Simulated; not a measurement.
# YF2, PBE: a self-consistent calculation at fixed positions

Program: an electronic-structure code (development build), plane waves with its own PAW datasets. The system is an isolated atom, molecule or cluster in a periodic box.

## Input

Lengths are in Å, energies in eV and positions fractional. Keys for the starting density, mixing and convergence are left out.

```yaml
crystal:
  lattice:
    - [7.349085, 0.0, 0.0]
    - [0.0, 11.105924, 0.0]
    - [0.0, 0.0, 9.342807]
  atoms:
    - { symbol: "Y", position: [0.495201353, 0.50120932, 0.500509315] }
    - { symbol: F, position: [0.489058252, 0.676377175, 0.384694924] }
    - { symbol: F, position: [0.510941748, 0.323622825, 0.615305076] }
kpoints:
  mp_grid: { grid: [1, 1, 1], shift: [0.0, 0.0, 0.0] }
magnetization:
  spin_polarized: false
scf:
  occupations: { method: fermi_dirac }
  lower_state_search: "off"
hamiltonian:
  pseudopotentials: { kind: paw }
  xc: pbe
basis:
  ecutwfc: 420
```

## Result

- Free energy: -5465.9960 eV per cell, -1821.9987 eV per atom (its zero depends on the PAW datasets)
- Energy extrapolated to zero smearing: -5465.9250 eV per cell
- Valence electrons: 25
- k-points at the start of the run: 1
- Spin: not polarised

Electrons near each atom are the smooth valence density's integral over a sphere (radii in Å: Y 1.40, F 0.96). The spheres may overlap, only waves up to 11 Å⁻¹ are summed, and the values aren't ionic charges.

| Atom | Electrons |
|---|---|
| Y 1 | 8.62 |
| F 2 | 6.62 |
| F 3 | 6.62 |

Long-wave Fourier components of the smooth valence density, as its integral over the cell times exp(-iG·r), in electrons:

| h k l | d, Å | Re | Im |
|---|---|---|---|
| 0 1 0 | 11.106 | -15.9 | 0.07 |
| 0 0 1 | 9.343 | -20.0 | 0.03 |
| 1 0 0 | 7.349 | -22.8 | -0.26 |
| 0 1 1 | 7.149 | 21.8 | -0.09 |
| 0 1 -1 | 7.149 | 4.98 | -0.03 |
| 1 1 0 | 6.129 | 15.3 | 0.19 |
| 1 -1 0 | 6.129 | 13.5 | 0.31 |
| 1 0 1 | 5.776 | 17.7 | 0.22 |
| 1 0 -1 | 5.776 | 18.9 | 0.27 |
| 0 2 0 | 5.553 | -0.25 | -0.12 |
| 1 1 1 | 5.125 | -20.5 | -0.15 |
| 1 1 -1 | 5.125 | -5.08 | -0.20 |
| 1 -1 1 | 5.125 | -3.29 | -0.26 |
| 1 -1 -1 | 5.125 | -19.8 | -0.32 |

This state isn't known to be the ground state.
